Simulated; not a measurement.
# N4Be4Ca2, r2SCAN: a self-consistent calculation at fixed positions

Program: an electronic-structure code (development build), plane waves with its own PAW datasets. The cell is strained, with displaced atoms. It was generated, and needn't be a real material.

## Input

Lengths are in Å, energies in eV and positions fractional. Keys for the starting density, mixing and convergence are left out.

```yaml
crystal:
  lattice:
    - [-2.764009, 2.698213, 3.525749]
    - [2.753592, -2.727054, 3.540641]
    - [2.815432, 2.778476, -3.549063]
  atoms:
    - { symbol: "N", position: [0.345564, 0.832653, 0.166911] }
    - { symbol: "N", position: [0.829215, 0.674697, 0.486152] }
    - { symbol: "N", position: [0.662417, 0.156415, 0.821255] }
    - { symbol: "N", position: [0.165578, 0.337649, 0.505534] }
    - { symbol: Be, position: [0.879025, 0.39903, 0.276334] }
    - { symbol: Be, position: [0.390341, 0.11808, 0.510265] }
    - { symbol: Be, position: [0.119737, 0.616662, 0.727694] }
    - { symbol: Be, position: [0.618057, 0.866109, 0.495062] }
    - { symbol: Ca, position: [0.242524, 0.251237, 0.99144] }
    - { symbol: Ca, position: [0.754699, 0.759588, 0.016154] }
kpoints:
  mp_grid: { grid: [4, 4, 5], shift: [0.0, 0.0, 0.0] }
magnetization:
  spin_polarized: false
scf:
  occupations: { method: tetrahedron }
  lower_state_search: "off"
hamiltonian:
  pseudopotentials: { kind: paw }
  xc: r2scan
basis:
  ecutwfc: 500
```

## Result

- Free energy: -5567.6699 eV per cell, -556.7670 eV per atom (its zero depends on the PAW datasets)
- Valence electrons: 48
- k-points at the start of the run: 42
- Spin: not polarised

Electrons near each atom are the smooth valence density's integral over a sphere (radii in Å: N 1.02, Be 1.31, Ca 1.40). The spheres may overlap, only waves up to 11 Å⁻¹ are summed, and the values aren't ionic charges.

| Atom | Electrons |
|---|---|
| N 1 | 5.10 |
| N 2 | 5.21 |
| N 3 | 5.13 |
| N 4 | 5.14 |
| Be 5 | 4.11 |
| Be 6 | 4.11 |
| Be 7 | 4.07 |
| Be 8 | 4.46 |
| Ca 9 | 8.48 |
| Ca 10 | 8.49 |

Long-wave Fourier components of the smooth valence density, as the integral over the cell of the density times exp(-iG·r), in electrons:

| h k l | d, Å | Re | Im |
|---|---|---|---|
| 1 0 -1 | 4.380 | -1.22 | -0.29 |
| 0 1 0 | 4.367 | 0.56 | 0.47 |
| 0 1 -1 | 4.346 | -1.39 | -0.39 |
| 1 0 0 | 4.311 | 0.03 | 0.25 |
| 0 0 1 | 3.941 | 6.97 | -0.36 |
| 1 -1 0 | 3.869 | 7.54 | 1.26 |
| 1 1 -1 | 3.533 | 6.67 | -0.60 |
| 1 -1 -1 | 2.784 | 4.42 | 0.96 |
| 1 -1 1 | 2.738 | 3.87 | -0.07 |
| 1 1 -2 | 2.641 | -14.1 | 0.00 |
| 1 1 0 | 2.620 | -14.5 | 0.43 |
| 0 2 -1 | 2.614 | -13.4 | -0.07 |
| 2 0 -1 | 2.604 | -14.0 | 0.13 |
| 1 0 -2 | 2.362 | 7.29 | -0.72 |

This state isn't known to be the ground state.
